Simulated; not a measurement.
# F6MgPd, PBE with spin-orbit coupling: a self-consistent calculation at fixed positions

Program: an electronic-structure code (development build), plane waves with its own PAW datasets. The cell is strained, with displaced atoms. It was generated, and needn't be a real material.

## Input

Lengths are in Å, energies in eV and positions fractional. Keys for the starting density, mixing and convergence are left out.

```yaml
crystal:
  lattice:
    - [2.51547, 4.340672, -0.011137]
    - [-2.390068, 4.268271, -0.003252]
    - [-0.048915, -2.877143, 4.656677]
  atoms:
    - { symbol: F, position: [0.262633, 0.608935, 0.753783] }
    - { symbol: F, position: [0.956199, 0.226256, 0.780511] }
    - { symbol: F, position: [0.652254, 0.906501, 0.81642] }
    - { symbol: F, position: [0.783829, 0.350881, 0.247332] }
    - { symbol: F, position: [0.067104, 0.749551, 0.208588] }
    - { symbol: F, position: [0.377709, 0.113277, 0.26955] }
    - { symbol: Mg, position: [0.478061, 0.471251, 0.485016] }
    - { symbol: Pd, position: [0.966963, 0.0405, 0.969114], spin: 1, spin_axis: [-0.00894, -0.5256, 0.85069] }
kpoints:
  mp_grid: { grid: [5, 5, 4], shift: [0.0, 0.0, 0.0] }
magnetization:
  noncollinear: true
  spin_orbit: true
scf:
  occupations: { method: fermi_dirac }
hamiltonian:
  pseudopotentials: { kind: paw_fr }
  xc: pbe
basis:
  ecutwfc: 420
```

## Result

- Free energy: -13745.4953 eV per cell, -1718.1869 eV per atom (its zero depends on the PAW datasets)
- Energy extrapolated to zero smearing: -13745.4951 eV per cell
- Valence electrons: 70
- k-points at the start of the run: 100
- Spin: spinor wavefunctions, with every site's spin moment under 0.01 μB

Electrons near each atom are the smooth valence density's integral over a sphere (radii in Å: F 0.96, Mg 1.40, Pd 1.40). The spheres may overlap, only waves up to 11 Å⁻¹ are summed, and the values aren't ionic charges.

| Atom | Electrons |
|---|---|
| F 1 | 6.71 |
| F 2 | 6.94 |
| F 3 | 6.81 |
| F 4 | 6.76 |
| F 5 | 6.68 |
| F 6 | 6.75 |
| Mg 7 | 9.73 |
| Pd 8 | 19.20 |

Long-wave Fourier components of the smooth valence density, as its integral over the cell times exp(-iG·r), in electrons:

| h k l | d, Å | Re | Im |
|---|---|---|---|
| 0 0 1 | 4.652 | 10.9 | 1.42 |
| 1 0 0 | 4.118 | 9.90 | 1.33 |
| 1 1 -1 | 4.116 | 5.82 | -4.80 |
| 0 1 0 | 4.030 | 7.60 | -6.32 |
| 1 0 -1 | 3.677 | 22.8 | 2.93 |
| 1 1 0 | 3.657 | 21.4 | 3.60 |
| 0 1 -1 | 3.602 | 24.2 | -2.38 |
| 1 1 -2 | 2.714 | 11.1 | 0.89 |
| 1 0 1 | 2.707 | 16.8 | 7.34 |
| 0 1 1 | 2.687 | 14.6 | 2.99 |
| 2 1 -1 | 2.508 | -3.12 | 3.41 |
| 1 -1 0 | 2.452 | 4.66 | 6.30 |
| 1 2 -1 | 2.445 | 2.34 | -2.51 |
| 1 0 -2 | 2.348 | 2.33 | 3.05 |

This state isn't known to be the ground state.
